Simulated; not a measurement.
# Cs3AlF6, PBE with spin-orbit coupling: a self-consistent calculation at fixed positions

Program: an electronic-structure code (development build), plane waves with its own PAW datasets. The cell is strained, with displaced atoms. It was generated, and needn't be a real material.

## Input

Lengths are in Å, energies in eV and positions fractional. Keys for the starting density, mixing and convergence are left out.

```yaml
crystal:
  lattice:
    - [0.006534, 4.488316, 4.557605]
    - [4.657709, -0.036072, 4.600211]
    - [4.605211, 4.478424, 0.016426]
  atoms:
    - { symbol: Cs, position: [0.758209, 0.742693, 0.742521] }
    - { symbol: Cs, position: [0.239319, 0.23079, 0.268918] }
    - { symbol: Cs, position: [0.989922, 0.015013, 0.995399] }
    - { symbol: Al, position: [0.4969, 0.499196, 0.504898] }
    - { symbol: F, position: [0.298568, 0.689989, 0.692572] }
    - { symbol: F, position: [0.685634, 0.324847, 0.691703] }
    - { symbol: F, position: [0.687841, 0.302491, 0.305195] }
    - { symbol: F, position: [0.300451, 0.706969, 0.300236] }
    - { symbol: F, position: [0.698175, 0.678411, 0.31909] }
    - { symbol: F, position: [0.323065, 0.30378, 0.678075] }
kpoints:
  mp_grid: { grid: [4, 4, 4], shift: [0.5, 0.5, 0.5] }
magnetization:
  noncollinear: true
  spin_orbit: true
scf:
  occupations: { method: fermi_dirac }
hamiltonian:
  pseudopotentials: { kind: paw_fr }
  xc: pbe
basis:
  ecutwfc: 420
```

## Result

- Free energy: -22426.5886 eV per cell, -2242.6589 eV per atom (its zero depends on the PAW datasets)
- Energy extrapolated to zero smearing: -22426.5886 eV per cell
- Valence electrons: 72
- k-points at the start of the run: 32
- Spin: spinor wavefunctions, with every site's spin moment under 0.01 μB

Electrons near each atom are the smooth valence density's integral over a sphere (radii in Å: Cs 1.40, Al 1.40, F 0.96). The spheres may overlap, only waves up to 11 Å⁻¹ are summed, and the values aren't ionic charges.

| Atom | Electrons |
|---|---|
| Cs 1 | 6.69 |
| Cs 2 | 6.69 |
| Cs 3 | 6.75 |
| Al 4 | 5.92 |
| F 5 | 6.78 |
| F 6 | 6.81 |
| F 7 | 6.76 |
| F 8 | 6.76 |
| F 9 | 6.78 |
| F 10 | 6.80 |

Long-wave Fourier components of the smooth valence density, as its integral over the cell times exp(-iG·r), in electrons:

| h k l | d, Å | Re | Im |
|---|---|---|---|
| 0 1 0 | 5.322 | -9.48 | -0.45 |
| 1 1 1 | 5.266 | -9.05 | -0.22 |
| 1 0 0 | 5.257 | -9.01 | 0.30 |
| 0 0 1 | 5.242 | -11.2 | 0.04 |
| 0 1 1 | 4.628 | 11.8 | -1.33 |
| 1 1 0 | 4.570 | 12.7 | -0.89 |
| 1 0 1 | 4.501 | 11.8 | 0.00 |
| 1 2 1 | 3.273 | 5.24 | -2.20 |
| 1 -1 0 | 3.243 | 5.04 | -2.79 |
| 1 0 -1 | 3.231 | 5.83 | 0.93 |
| 0 1 -1 | 3.216 | 5.84 | 1.33 |
| 1 1 2 | 3.211 | 4.53 | -0.38 |
| 2 1 1 | 3.198 | 4.74 | 2.43 |
| 0 2 1 | 2.799 | 3.94 | 0.39 |

This state isn't known to be the ground state.
